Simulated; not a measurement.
# OsCl4, a composed functional: a self-consistent calculation at fixed positions

Program: an electronic-structure code (development build), plane waves with its own PAW datasets. The system is an isolated atom, molecule or cluster in a periodic box.

## Input

Lengths are in Å, energies in eV and positions fractional. Keys for the starting density, mixing and convergence are left out.

```yaml
crystal:
  lattice:
    - [9.69264, 0.0, 0.0]
    - [0.0, 9.69264, 0.0]
    - [0.0, 0.0, 9.69264]
  atoms:
    - { symbol: Os, position: [0.5, 0.5, 0.5], spin: 2 }
    - { symbol: Cl, position: [0.635806601, 0.635806601, 0.635806601] }
    - { symbol: Cl, position: [0.635806601, 0.364193399, 0.364193399] }
    - { symbol: Cl, position: [0.364193399, 0.635806601, 0.364193399] }
    - { symbol: Cl, position: [0.364193399, 0.364193399, 0.635806601] }
kpoints:
  mp_grid: { grid: [1, 1, 1], shift: [0.0, 0.0, 0.0] }
magnetization:
  spin_polarized: true
scf:
  occupations: { method: gaussian, width: 0.1441 }
hamiltonian:
  pseudopotentials: { kind: paw }
  xc: { exchange: { pbe: 0.58, rpw86: 0.42 }, correlation: lda }
basis:
  ecutwfc: 420
```

## Result

- Free energy: -15923.5849 eV per cell, -3184.7170 eV per atom (its zero depends on the PAW datasets)
- Energy extrapolated to zero smearing: -15923.5849 eV per cell
- Valence electrons: 44
- k-points at the start of the run: 1
- Spin: collinear, with every site's spin moment under 0.01 μB

Electrons near each atom are the smooth valence density's integral over a sphere (radii in Å: Os 1.40, Cl 1.28). The spheres may overlap, only waves up to 11 Å⁻¹ are summed, and the values aren't ionic charges.

| Atom | Electrons |
|---|---|
| Os 1 | 14.70 |
| Cl 2 | 6.18 |
| Cl 3 | 6.18 |
| Cl 4 | 6.18 |
| Cl 5 | 6.18 |

Long-wave Fourier components of the smooth valence density, as its integral over the cell times exp(-iG·r), in electrons:

| h k l | d, Å | Re | Im |
|---|---|---|---|
| 0 0 1 | 9.693 | -32.1 | 0.00 |
| 0 1 0 | 9.693 | -32.1 | 0.00 |
| 1 0 0 | 9.693 | -32.1 | 0.00 |
| 0 1 1 | 6.854 | 24.5 | 0.00 |
| 0 1 -1 | 6.854 | 24.5 | 0.00 |
| 1 0 1 | 6.854 | 24.5 | 0.00 |
| 1 0 -1 | 6.854 | 24.5 | 0.00 |
| 1 1 0 | 6.854 | 24.5 | 0.00 |
| 1 -1 0 | 6.854 | 24.5 | 0.00 |
| 1 1 1 | 5.596 | -19.6 | -9.74 |
| 1 1 -1 | 5.596 | -19.6 | 9.74 |
| 1 -1 1 | 5.596 | -19.6 | 9.74 |
| 1 -1 -1 | 5.596 | -19.6 | -9.74 |
| 0 0 2 | 4.846 | 9.60 | 0.00 |

This state isn't known to be the ground state.
